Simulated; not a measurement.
# O, PBE: a self-consistent calculation at fixed positions

Program: an electronic-structure code (development build), plane waves with its own PAW datasets. The system is an isolated atom, molecule or cluster in a periodic box.

## Input

Lengths are in Å, energies in eV and positions fractional. Keys for the starting density, mixing and convergence are left out.

```yaml
crystal:
  lattice:
    - [5.954723, 0.0, 0.0]
    - [0.0, 5.556593, 0.0]
    - [0.0, 0.0, 5.499197]
  atoms:
    - { symbol: O, position: [0.379269, 0.059523, 0.821638] }
kpoints:
  mp_grid: { grid: [1, 1, 1], shift: [0.0, 0.0, 0.0] }
magnetization:
  spin_polarized: false
scf:
  occupations: { method: fermi_dirac }
  lower_state_search: "off"
hamiltonian:
  pseudopotentials: { kind: paw }
  xc: pbe
basis:
  ecutwfc: 420
```

## Result

- Free energy: -560.3158 eV per cell, -560.3158 eV per atom (its zero depends on the PAW datasets)
- Energy extrapolated to zero smearing: -560.1249 eV per cell
- Valence electrons: 6
- k-points at the start of the run: 1
- Spin: not polarised

Electrons near each atom are the smooth valence density's integral over a sphere (radii in Å: O 0.95). The spheres may overlap, only waves up to 11 Å⁻¹ are summed, and the values aren't ionic charges.

| Atom | Electrons |
|---|---|
| O 1 | 5.01 |

Long-wave Fourier components of the smooth valence density, as its integral over the cell times exp(-iG·r), in electrons:

| h k l | d, Å | Re | Im |
|---|---|---|---|
| 1 0 0 | 5.955 | -3.94 | -3.74 |
| 0 1 0 | 5.557 | 4.99 | -1.96 |
| 0 0 1 | 5.499 | 2.33 | 4.82 |
| 1 1 0 | 4.063 | -4.53 | -1.83 |
| 1 -1 0 | 4.063 | -2.07 | -4.42 |
| 1 0 1 | 4.040 | 1.48 | -4.64 |
| 1 0 -1 | 4.040 | -4.56 | 1.73 |
| 0 1 1 | 3.909 | 3.53 | 3.27 |
| 0 1 -1 | 3.909 | 0.37 | -4.80 |
| 1 1 1 | 3.268 | -0.29 | -4.39 |
| 1 1 -1 | 3.268 | -3.26 | 2.96 |
| 1 -1 1 | 3.268 | 2.78 | -3.42 |
| 1 -1 -1 | 3.268 | -4.40 | -0.05 |
| 2 0 0 | 2.977 | 0.22 | 4.14 |

This state isn't known to be the ground state.
